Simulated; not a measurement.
# Sr2F2Sn2S4, PBE: a self-consistent calculation at fixed positions

Program: an electronic-structure code (development build), plane waves with its own PAW datasets. The cell is a known structure type with other elements put in, at an estimated volume. It was generated, and needn't be a real material.

## Input

Lengths are in Å, energies in eV and positions fractional. Keys for the starting density, mixing and convergence are left out.

```yaml
crystal:
  lattice:
    - [4.032661, 0.0, 0.0]
    - [0.0, 4.032661, 0.0]
    - [0.0, 0.0, 13.657067]
  atoms:
    - { symbol: Sr, position: [0.25, 0.25, 0.1025] }
    - { symbol: Sr, position: [0.75, 0.75, 0.8975] }
    - { symbol: F, position: [0.75, 0.25, 0.0] }
    - { symbol: F, position: [0.25, 0.75, 0.0] }
    - { symbol: Sn, position: [0.25, 0.25, 0.6286] }
    - { symbol: Sn, position: [0.75, 0.75, 0.3714] }
    - { symbol: S, position: [0.25, 0.25, 0.379] }
    - { symbol: S, position: [0.75, 0.75, 0.621] }
    - { symbol: S, position: [0.25, 0.25, 0.811] }
    - { symbol: S, position: [0.75, 0.75, 0.189] }
kpoints:
  mp_grid: { grid: [5, 5, 2], shift: [0.0, 0.0, 0.5] }
magnetization:
  spin_polarized: false
scf:
  occupations: { method: fermi_dirac, width: 0.0134 }
  lower_state_search: "off"
hamiltonian:
  pseudopotentials: { kind: paw }
  xc: pbe
basis:
  ecutwfc: 420
```

## Result

- Free energy: -24373.5753 eV per cell, -2437.3575 eV per atom (its zero depends on the PAW datasets)
- Energy extrapolated to zero smearing: -24373.5716 eV per cell
- Valence electrons: 86
- k-points at the start of the run: 6
- Spin: not polarised

Electrons near each atom are the smooth valence density's integral over a sphere (radii in Å: Sr 1.40, F 0.96, Sn 1.40, S 1.32). The spheres may overlap, only waves up to 11 Å⁻¹ are summed, and the values aren't ionic charges.

| Atom | Electrons |
|---|---|
| Sr 1 | 8.07 |
| Sr 2 | 8.07 |
| F 3 | 6.74 |
| F 4 | 6.74 |
| Sn 5 | 12.02 |
| Sn 6 | 12.02 |
| S 7 | 5.15 |
| S 8 | 5.15 |
| S 9 | 5.32 |
| S 10 | 5.32 |

Long-wave Fourier components of the smooth valence density, as its integral over the cell times exp(-iG·r), in electrons:

| h k l | d, Å | Re | Im |
|---|---|---|---|
| 0 0 1 | 13.657 | 6.40 | 0.00 |
| 0 0 2 | 6.829 | 9.94 | 0.00 |
| 0 0 3 | 4.552 | 21.3 | 0.00 |
| 0 1 1 | 3.868 | 8.69 | 0.00 |
| 0 1 -1 | 3.868 | -8.69 | 0.00 |
| 1 0 1 | 3.868 | 8.69 | 0.00 |
| 1 0 -1 | 3.868 | -8.69 | 0.00 |
| 0 1 2 | 3.472 | -17.4 | 0.00 |
| 0 1 -2 | 3.472 | 17.4 | 0.00 |
| 1 0 2 | 3.472 | -17.4 | 0.00 |
| 1 0 -2 | 3.472 | 17.4 | 0.00 |
| 0 0 4 | 3.414 | -20.9 | 0.00 |
| 0 1 3 | 3.019 | -4.36 | 0.00 |
| 0 1 -3 | 3.019 | 4.36 | 0.00 |

This state isn't known to be the ground state.
